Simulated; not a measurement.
# Co2Lu, PBE: a self-consistent calculation at fixed positions

Program: an electronic-structure code (development build), plane waves with its own PAW datasets. The cell is a known structure type with other elements put in, then strained and with its atoms displaced. It was generated, and needn't be a real material.

## Input

Lengths are in Å, energies in eV and positions fractional. Keys for the starting density, mixing and convergence are left out.

```yaml
crystal:
  lattice:
    - [3.551335, 0.028226, -0.04741]
    - [-1.751223, 3.028689, 0.027672]
    - [-0.05416, 0.005233, 4.000376]
  atoms:
    - { symbol: Co, position: [0.336664, 0.663109, 0.506607] }
    - { symbol: Co, position: [0.677947, 0.334952, 0.503204] }
    - { symbol: Lu, position: [0.006667, 0.00273, 0.011144] }
kpoints:
  mp_grid: { grid: [6, 6, 5], shift: [0.0, 0.5, 0.0] }
magnetization:
  spin_polarized: false
scf:
  occupations: { method: fermi_dirac }
  lower_state_search: "off"
hamiltonian:
  pseudopotentials: { kind: paw }
  xc: pbe
basis:
  ecutwfc: 420
```

## Result

- Free energy: -24984.5267 eV per cell, -8328.1756 eV per atom (its zero depends on the PAW datasets)
- Energy extrapolated to zero smearing: -24984.4449 eV per cell
- Valence electrons: 59
- k-points at the start of the run: 90
- Spin: not polarised

Electrons near each atom are the smooth valence density's integral over a sphere (radii in Å: Co 1.39, Lu 1.40). The spheres may overlap, only waves up to 11 Å⁻¹ are summed, and the values aren't ionic charges.

| Atom | Electrons |
|---|---|
| Co 1 | 17.76 |
| Co 2 | 17.76 |
| Lu 3 | 22.95 |

Long-wave Fourier components of the smooth valence density, as the integral over the cell of the density times exp(-iG·r), in electrons:

| h k l | d, Å | Re | Im |
|---|---|---|---|
| 0 0 1 | 3.999 | -8.72 | -0.51 |
| 1 0 0 | 3.088 | 5.26 | -0.17 |
| 1 -1 0 | 3.045 | 4.47 | 0.24 |
| 0 1 0 | 3.042 | 4.29 | -0.38 |
| 1 0 -1 | 2.470 | 25.6 | 0.26 |
| 1 -1 -1 | 2.452 | 26.5 | 0.43 |
| 0 1 1 | 2.425 | 26.0 | -1.57 |
| 1 0 1 | 2.419 | 25.5 | -2.48 |
| 0 1 -1 | 2.418 | 26.4 | 1.21 |
| 1 -1 1 | 2.395 | 25.6 | -2.30 |
| 0 0 2 | 2.000 | 31.3 | -2.91 |
| 2 -1 0 | 1.775 | 27.9 | -2.40 |
| 1 1 0 | 1.773 | 28.0 | -1.32 |
| 1 -2 0 | 1.749 | 27.6 | -1.06 |

This state isn't known to be the ground state. Spin polarisation was switched off, and a magnetic state may lie much lower.
